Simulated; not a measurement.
# Sr2Cl4O8, a composed functional: a self-consistent calculation at fixed positions

Program: an electronic-structure code (development build), plane waves with its own PAW datasets. The cell matches entry 2207380 of the Crystallography Open Database, at 1.037 times its volume per atom.

## Input

Lengths are in Å, energies in eV and positions fractional. Keys for the starting density, mixing and convergence are left out.

```yaml
crystal:
  lattice:
    - [6.052836, 0.0, 0.0]
    - [3.026418, -6.453716, 0.0]
    - [0.0, 0.0, -6.051621]
  atoms:
    - { symbol: Sr, position: [0.25, 0.5, 0.75] }
    - { symbol: Sr, position: [0.75, 0.5, 0.25] }
    - { symbol: Cl, position: [0.5746, 0.8508, 0.75] }
    - { symbol: Cl, position: [0.9254, 0.1492, 0.75] }
    - { symbol: Cl, position: [0.4254, 0.1492, 0.25] }
    - { symbol: Cl, position: [0.0746, 0.8508, 0.25] }
    - { symbol: O, position: [0.489, 0.7106, 0.8995] }
    - { symbol: O, position: [0.011, 0.2894, 0.8995] }
    - { symbol: O, position: [0.6996, 0.2894, 0.6005] }
    - { symbol: O, position: [0.8004, 0.7106, 0.6005] }
    - { symbol: O, position: [0.511, 0.2894, 0.1005] }
    - { symbol: O, position: [0.989, 0.7106, 0.1005] }
    - { symbol: O, position: [0.3004, 0.7106, 0.3995] }
    - { symbol: O, position: [0.1996, 0.2894, 0.3995] }
kpoints:
  mp_grid: { grid: [4, 3, 3], shift: [0.5, 0.5, 0.0] }
magnetization:
  spin_polarized: false
scf:
  occupations: { method: gaussian, width: 0.1479 }
  lower_state_search: "off"
hamiltonian:
  pseudopotentials: { kind: paw }
  xc: { exchange: r2scan, correlation: pbesol }
basis:
  ecutwfc: 500
```

## Result

- Free energy: -16020.2825 eV per cell, -1144.3059 eV per atom (its zero depends on the PAW datasets)
- Energy extrapolated to zero smearing: -16020.2825 eV per cell
- Valence electrons: 96
- k-points at the start of the run: 12
- Spin: not polarised

Electrons near each atom are the smooth valence density's integral over a sphere (radii in Å: Sr 1.40, Cl 1.28, O 0.95). The spheres may overlap, only waves up to 11 Å⁻¹ are summed, and the values aren't ionic charges.

| Atom | Electrons |
|---|---|
| Sr 1 | 7.97 |
| Sr 2 | 7.97 |
| Cl 3 | 7.24 |
| Cl 4 | 7.24 |
| Cl 5 | 7.24 |
| Cl 6 | 7.24 |
| O 7 | 5.78 |
| O 8 | 5.78 |
| O 9 | 5.78 |
| O 10 | 5.78 |
| O 11 | 5.78 |
| O 12 | 5.78 |
| O 13 | 5.78 |
| O 14 | 5.78 |

Long-wave Fourier components of the smooth valence density, as its integral over the cell times exp(-iG·r), in electrons:

| h k l | d, Å | Re | Im |
|---|---|---|---|
| 0 1 0 | 6.454 | -13.3 | 0.00 |
| 1 0 1 | 4.062 | -6.39 | 0.00 |
| 1 0 -1 | 4.062 | 6.39 | 0.00 |
| 1 1 1 | 4.062 | 6.39 | 0.00 |
| 1 1 -1 | 4.062 | -6.39 | 0.00 |
| 0 2 0 | 3.227 | -26.6 | 0.00 |
| 1 2 1 | 3.034 | 27.0 | 0.00 |
| 1 2 -1 | 3.034 | -27.0 | 0.00 |
| 1 -1 1 | 3.034 | -27.0 | 0.00 |
| 1 -1 -1 | 3.034 | 27.0 | 0.00 |
| 2 1 0 | 3.026 | 8.77 | 0.00 |
| 0 0 2 | 3.026 | -11.4 | 0.00 |
| 2 0 0 | 2.740 | 1.39 | 0.00 |
| 2 2 0 | 2.740 | 1.40 | 0.00 |

This state isn't known to be the ground state.
